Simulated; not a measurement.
# Bi2Fe2O6, r2SCAN: a self-consistent calculation at fixed positions

Program: an electronic-structure code (development build), plane waves with its own PAW datasets. The cell is strained, with displaced atoms. It was generated, and needn't be a real material.

## Input

Lengths are in Å, energies in eV and positions fractional. Keys for the starting density, mixing and convergence are left out.

```yaml
crystal:
  lattice:
    - [5.466742, -0.009367, -0.130686]
    - [0.101276, 2.990733, -4.324748]
    - [-2.842811, 1.698494, 4.572324]
  atoms:
    - { symbol: Bi, position: [0.063973, 0.54072, 0.698222] }
    - { symbol: Bi, position: [0.553915, 0.02457, 0.717788] }
    - { symbol: Fe, position: [0.251267, 0.180814, 0.131035] }
    - { symbol: Fe, position: [0.824944, 0.722628, 0.193081] }
    - { symbol: O, position: [0.044636, 0.414594, 0.240785] }
    - { symbol: O, position: [0.495113, 0.437701, 0.061614] }
    - { symbol: O, position: [0.542629, 0.925519, 0.061026] }
    - { symbol: O, position: [0.663993, 0.414439, 0.709307] }
    - { symbol: O, position: [0.972673, 0.873739, 0.657251] }
    - { symbol: O, position: [0.104368, 0.916746, 0.244827] }
kpoints:
  mp_grid: { grid: [4, 4, 5], shift: [0.5, 0.0, 0.5] }
magnetization:
  spin_polarized: false
scf:
  occupations: { method: fermi_dirac }
  lower_state_search: "off"
hamiltonian:
  pseudopotentials: { kind: paw }
  xc: r2scan
basis:
  ecutwfc: 500
```

## Result

- Free energy: -37198.7624 eV per cell, -3719.8762 eV per atom (its zero depends on the PAW datasets)
- Energy extrapolated to zero smearing: -37198.6441 eV per cell
- Valence electrons: 98
- k-points at the start of the run: 40
- Spin: not polarised

Electrons near each atom are the smooth valence density's integral over a sphere (radii in Å: Bi 1.40, Fe 1.40, O 0.95). The spheres may overlap, only waves up to 11 Å⁻¹ are summed, and the values aren't ionic charges.

| Atom | Electrons |
|---|---|
| Bi 1 | 13.01 |
| Bi 2 | 12.76 |
| Fe 3 | 16.35 |
| Fe 4 | 17.25 |
| O 5 | 5.80 |
| O 6 | 5.70 |
| O 7 | 5.72 |
| O 8 | 5.68 |
| O 9 | 5.89 |
| O 10 | 5.80 |

Long-wave Fourier components of the smooth valence density, as the integral over the cell of the density times exp(-iG·r), in electrons:

| h k l | d, Å | Re | Im |
|---|---|---|---|
| 1 0 -1 | 4.558 | -2.93 | 4.82 |
| 1 0 0 | 4.434 | 7.00 | -0.08 |
| 0 1 -1 | 4.434 | 0.99 | -2.52 |
| 0 1 0 | 4.321 | 2.50 | 3.37 |
| 0 0 1 | 3.955 | 13.9 | -7.19 |
| 1 1 -1 | 3.858 | 2.04 | -16.7 |
| 1 -1 0 | 3.718 | 6.24 | -16.9 |
| 1 1 -2 | 2.821 | 10.2 | -25.3 |
| 2 0 -1 | 2.731 | -19.2 | -13.8 |
| 1 -1 -1 | 2.709 | 17.8 | 22.3 |
| 1 -1 1 | 2.709 | 6.03 | -26.8 |
| 1 1 0 | 2.707 | -25.8 | 6.95 |
| 0 2 -1 | 2.627 | -4.86 | -24.3 |
| 1 0 -2 | 2.402 | -12.1 | -3.05 |

This state isn't known to be the ground state. Spin polarisation was switched off, and a magnetic state may lie much lower.
